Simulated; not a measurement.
# Rb2Br6W, revPBE with spin-orbit coupling: a self-consistent calculation at fixed positions

Program: an electronic-structure code (development build), plane waves with its own PAW datasets. The cell is strained, with displaced atoms. It was generated, and needn't be a real material.

## Input

Lengths are in Å, energies in eV and positions fractional. Keys for the starting density, mixing and convergence are left out.

```yaml
crystal:
  lattice:
    - [0.047828, 5.256243, 5.288514]
    - [5.434485, -0.062363, 5.398705]
    - [5.19546, 5.12741, 0.176662]
  atoms:
    - { symbol: Rb, position: [0.278635, 0.24397, 0.25189] }
    - { symbol: Rb, position: [0.744118, 0.758865, 0.744917] }
    - { symbol: Br, position: [0.745364, 0.249288, 0.255647] }
    - { symbol: Br, position: [0.223842, 0.753481, 0.245197] }
    - { symbol: Br, position: [0.235989, 0.756395, 0.750602] }
    - { symbol: Br, position: [0.735572, 0.24123, 0.742784] }
    - { symbol: Br, position: [0.23936, 0.244491, 0.735132] }
    - { symbol: Br, position: [0.795215, 0.775556, 0.20358] }
    - { symbol: W, position: [0.999295, 0.006745, 0.997264] }
kpoints:
  mp_grid: { grid: [3, 3, 3], shift: [0.0, 0.0, 0.0] }
magnetization:
  noncollinear: true
  spin_orbit: true
scf:
  occupations: { method: fermi_dirac, width: 0.0274 }
hamiltonian:
  pseudopotentials: { kind: paw_fr }
  xc: revpbe
basis:
  ecutwfc: 420
```

## Result

- Free energy: -33700.4718 eV per cell, -3744.4969 eV per atom (its zero depends on the PAW datasets)
- Energy extrapolated to zero smearing: -33700.4575 eV per cell
- Valence electrons: 74
- k-points at the start of the run: 14
- Spin: spinor wavefunctions, with every site's spin moment under 0.01 μB

Electrons near each atom are the smooth valence density's integral over a sphere (radii in Å: Rb 1.40, Br 1.40, W 1.40). The spheres may overlap, only waves up to 11 Å⁻¹ are summed, and the values aren't ionic charges.

| Atom | Electrons |
|---|---|
| Rb 1 | 7.45 |
| Rb 2 | 7.45 |
| Br 3 | 6.10 |
| Br 4 | 6.17 |
| Br 5 | 6.12 |
| Br 6 | 6.09 |
| Br 7 | 6.15 |
| Br 8 | 6.29 |
| W 9 | 12.35 |

Long-wave Fourier components of the smooth valence density, as its integral over the cell times exp(-iG·r), in electrons:

| h k l | d, Å | Re | Im |
|---|---|---|---|
| 0 1 0 | 6.224 | 14.2 | -0.64 |
| 1 1 1 | 6.128 | 14.5 | -0.26 |
| 1 0 0 | 6.056 | 12.8 | 0.02 |
| 0 0 1 | 5.860 | 12.0 | 0.50 |
| 0 1 1 | 5.282 | 8.09 | 2.03 |
| 1 1 0 | 5.249 | 8.86 | 4.33 |
| 1 0 1 | 5.220 | 8.36 | 0.60 |
| 1 2 1 | 3.830 | 11.7 | 0.47 |
| 1 -1 0 | 3.783 | 11.3 | -2.13 |
| 2 1 1 | 3.728 | 11.9 | -2.78 |
| 0 1 -1 | 3.675 | 11.6 | 1.40 |
| 1 1 2 | 3.646 | 11.1 | -0.77 |
| 1 0 -1 | 3.626 | 11.7 | 1.34 |
| 0 2 1 | 3.259 | 8.23 | -0.41 |

A later search on this cell and these settings reached a state 37 meV per atom lower, so the state above isn't the ground state.
